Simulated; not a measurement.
# Bi2As2O8, r2SCAN: a self-consistent calculation at fixed positions

Program: an electronic-structure code (development build), plane waves with its own PAW datasets. The cell is strained, with displaced atoms. It was generated, and needn't be a real material.

## Input

Lengths are in Å, energies in eV and positions fractional. Keys for the starting density, mixing and convergence are left out.

```yaml
crystal:
  lattice:
    - [-0.040892, 4.998559, 0.064521]
    - [4.853732, -0.040892, -0.014332]
    - [2.422924, 2.404533, -5.602335]
  atoms:
    - { symbol: Bi, position: [0.496825, 0.502527, 0.000104] }
    - { symbol: Bi, position: [0.2542, 0.753697, 0.502685] }
    - { symbol: As, position: [0.003393, 0.00452, 0.996669] }
    - { symbol: As, position: [0.748843, 0.25149, 0.493111] }
    - { symbol: O, position: [0.229548, 0.2926, 0.838583] }
    - { symbol: O, position: [0.045051, 0.181395, 0.340656] }
    - { symbol: O, position: [0.937601, 0.866441, 0.838614] }
    - { symbol: O, position: [0.613324, 0.479841, 0.346139] }
    - { symbol: O, position: [0.518946, 0.957273, 0.66329] }
    - { symbol: O, position: [0.709796, 0.062092, 0.158622] }
    - { symbol: O, position: [0.813149, 0.388422, 0.659689] }
    - { symbol: O, position: [0.134775, 0.774856, 0.161449] }
kpoints:
  mp_grid: { grid: [4, 4, 3], shift: [0.5, 0.5, 0.5] }
magnetization:
  spin_polarized: false
scf:
  occupations: { method: fermi_dirac, width: 0.0406 }
  lower_state_search: "off"
hamiltonian:
  pseudopotentials: { kind: paw }
  xc: r2scan
basis:
  ecutwfc: 500
```

## Result

- Free energy: -39091.8624 eV per cell, -3257.6552 eV per atom (its zero depends on the PAW datasets)
- Energy extrapolated to zero smearing: -39091.8624 eV per cell
- Valence electrons: 108
- k-points at the start of the run: 24
- Spin: not polarised

Electrons near each atom are the smooth valence density's integral over a sphere (radii in Å: Bi 1.40, As 1.40, O 0.95). The spheres may overlap, only waves up to 11 Å⁻¹ are summed, and the values aren't ionic charges.

| Atom | Electrons |
|---|---|
| Bi 1 | 12.48 |
| Bi 2 | 12.51 |
| As 3 | 19.15 |
| As 4 | 18.96 |
| O 5 | 6.06 |
| O 6 | 5.97 |
| O 7 | 6.05 |
| O 8 | 6.09 |
| O 9 | 6.01 |
| O 10 | 5.99 |
| O 11 | 5.98 |
| O 12 | 6.00 |

Long-wave Fourier components of the smooth valence density, as its integral over the cell times exp(-iG·r), in electrons:

| h k l | d, Å | Re | Im |
|---|---|---|---|
| 0 0 1 | 5.626 | -0.19 | 0.14 |
| 1 0 0 | 4.612 | 6.62 | 6.32 |
| 1 0 1 | 4.523 | 8.26 | -7.59 |
| 0 1 1 | 4.465 | 6.95 | 6.98 |
| 0 1 0 | 4.447 | 7.36 | -6.95 |
| 1 -1 0 | 3.510 | 0.46 | -0.18 |
| 1 1 1 | 3.453 | -0.04 | 0.08 |
| 1 0 -1 | 3.038 | 5.63 | -6.17 |
| 1 -1 -1 | 3.009 | 36.9 | 0.53 |
| 0 1 2 | 2.976 | 6.57 | -5.90 |
| 1 0 2 | 2.963 | 4.42 | 6.13 |
| 1 1 0 | 2.962 | 37.5 | -1.00 |
| 0 1 -1 | 2.960 | 6.43 | 5.58 |
| 1 -1 1 | 2.949 | 37.6 | 1.04 |

This state isn't known to be the ground state.
